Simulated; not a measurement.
# Ag4S8, PBE: a self-consistent calculation at fixed positions

Program: an electronic-structure code (development build), plane waves with its own PAW datasets. The cell is a known structure type with other elements put in, then strained and with its atoms displaced. It was generated, and needn't be a real material.

## Input

Lengths are in Å, energies in eV and positions fractional. Keys for the starting density, mixing and convergence are left out.

```yaml
crystal:
  lattice:
    - [3.974503, -0.054949, -0.075315]
    - [-0.161798, 12.319672, 0.079316]
    - [-0.103839, 0.037139, 5.188146]
  atoms:
    - { symbol: Ag, position: [0.079381, 0.128457, 0.248793] }
    - { symbol: Ag, position: [0.936274, 0.869877, 0.782341] }
    - { symbol: Ag, position: [0.532582, 0.385769, 0.734771] }
    - { symbol: Ag, position: [0.465756, 0.626161, 0.259388] }
    - { symbol: S, position: [0.413809, 0.250664, 0.261325] }
    - { symbol: S, position: [0.589399, 0.743482, 0.731362] }
    - { symbol: S, position: [0.906513, 0.247766, 0.774065] }
    - { symbol: S, position: [0.099869, 0.761815, 0.240014] }
    - { symbol: S, position: [0.805872, 0.479713, 0.240185] }
    - { symbol: S, position: [0.19926, 0.505003, 0.747492] }
    - { symbol: S, position: [0.322133, 0.018602, 0.745145] }
    - { symbol: S, position: [0.705837, 0.993759, 0.23394] }
kpoints:
  mp_grid: { grid: [5, 2, 4], shift: [0.5, 0.5, 0.5] }
magnetization:
  spin_polarized: false
scf:
  occupations: { method: fermi_dirac }
  lower_state_search: "off"
hamiltonian:
  pseudopotentials: { kind: paw }
  xc: pbe
basis:
  ecutwfc: 420
```

## Result

- Free energy: -37568.1046 eV per cell, -3130.6754 eV per atom (its zero depends on the PAW datasets)
- Energy extrapolated to zero smearing: -37567.8947 eV per cell
- Valence electrons: 124
- k-points at the start of the run: 20
- Spin: not polarised

Electrons near each atom are the smooth valence density's integral over a sphere (radii in Å: Ag 1.40, S 1.32). The spheres may overlap, only waves up to 11 Å⁻¹ are summed, and the values aren't ionic charges.

| Atom | Electrons |
|---|---|
| Ag 1 | 18.54 |
| Ag 2 | 18.29 |
| Ag 3 | 18.43 |
| Ag 4 | 18.16 |
| S 5 | 5.48 |
| S 6 | 5.31 |
| S 7 | 5.07 |
| S 8 | 5.11 |
| S 9 | 5.06 |
| S 10 | 5.40 |
| S 11 | 5.01 |
| S 12 | 5.14 |

Long-wave Fourier components of the smooth valence density, as its integral over the cell times exp(-iG·r), in electrons:

| h k l | d, Å | Re | Im |
|---|---|---|---|
| 0 1 0 | 12.316 | -1.22 | 0.14 |
| 0 2 0 | 6.158 | -0.06 | 0.22 |
| 0 0 1 | 5.185 | 1.53 | -0.43 |
| 0 1 1 | 4.801 | 3.07 | 0.45 |
| 0 1 -1 | 4.757 | 5.35 | 3.53 |
| 0 3 0 | 4.105 | -4.22 | -4.27 |
| 0 2 1 | 3.991 | -55.2 | 4.47 |
| 1 0 0 | 3.971 | -2.78 | -1.33 |
| 0 2 -1 | 3.941 | 54.8 | 0.52 |
| 1 -1 0 | 3.809 | 38.6 | -0.61 |
| 1 1 0 | 3.751 | 29.1 | -1.09 |
| 1 -2 0 | 3.378 | 15.7 | -1.07 |
| 1 2 0 | 3.298 | -21.2 | 2.07 |
| 0 3 1 | 3.239 | -0.09 | 0.59 |

This state isn't known to be the ground state.
